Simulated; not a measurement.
# CuS2Au, r2SCAN0: a self-consistent calculation at fixed positions

Program: an electronic-structure code (development build), plane waves with its own PAW datasets. The cell is a known structure type with other elements put in, at an estimated volume. It was generated, and needn't be a real material.

## Input

Lengths are in Å, energies in eV and positions fractional. Keys for the starting density, mixing and convergence are left out.

```yaml
crystal:
  lattice:
    - [3.53345519, 0.0, 0.0]
    - [-1.76672709, 3.06006664, 0.0]
    - [-1.76672709, 1.02002188, 6.91664742]
  atoms:
    - { symbol: Cu, position: [0.0, 0.0, 0.0], spin: 1.0 }
    - { symbol: S, position: [0.73, 0.27, 0.19], spin: 0.0 }
    - { symbol: S, position: [0.274, 0.726, 0.822], spin: 0.0 }
    - { symbol: Au, position: [0.155, 0.845, 0.465], spin: 0.0 }
kpoints:
  mp_grid: { grid: [6, 6, 3], shift: [0, 0, 0] }
magnetization:
  spin_polarized: true
scf:
  occupations: { method: methfessel_paxton, width: 0.1221 }
hamiltonian:
  pseudopotentials: { kind: paw }
  xc: r2scan0
basis:
  ecutwfc: 500
```

## Result

- Free energy: -21599.7651 eV per cell, -5399.9413 eV per atom (its zero depends on the PAW datasets)
- Energy extrapolated to zero smearing: -21599.7652 eV per cell
- Valence electrons: 50
- k-points at the start of the run: 34
- Spin: collinear
- Total spin moment of the cell: about -2.0 μB

Electrons near each atom are the smooth valence density's integral over a sphere (radii in Å: Cu 1.40, S 1.32, Au 1.40). The spheres may overlap, only waves up to 11 Å⁻¹ are summed, and the values aren't ionic charges. The spin moments are the program's own, from other spheres that don't overlap.

| Atom | Electrons | Spin moment, μB |
|---|---|---|
| Cu 1 | 18.68 | -0.61 |
| S 2 | 5.30 | -0.47 |
| S 3 | 5.30 | -0.50 |
| Au 4 | 17.70 | -0.13 |

Long-wave Fourier components of the smooth valence density, as its integral over the cell times exp(-iG·r), in electrons:

| h k l | d, Å | Re | Im |
|---|---|---|---|
| 0 0 1 | 6.917 | 5.22 | -3.88 |
| 0 0 2 | 3.458 | 22.9 | 5.88 |
| 1 0 0 | 3.027 | 20.5 | -9.74 |
| 1 -1 -1 | 3.027 | 20.5 | 9.75 |
| 0 1 0 | 3.027 | 20.5 | 9.74 |
| 0 1 1 | 2.935 | 5.35 | -10.6 |
| 1 0 -1 | 2.935 | 5.35 | 10.6 |
| 1 -1 0 | 2.935 | 5.35 | -10.6 |
| 1 0 1 | 2.636 | 9.42 | 6.96 |
| 0 1 -1 | 2.636 | 9.42 | -6.96 |
| 1 -1 -2 | 2.636 | 9.43 | -6.96 |
| 0 1 2 | 2.463 | 12.5 | 9.65 |
| 1 0 -2 | 2.463 | 12.5 | -9.65 |
| 1 -1 1 | 2.463 | 12.5 | 9.65 |

This state isn't known to be the ground state.
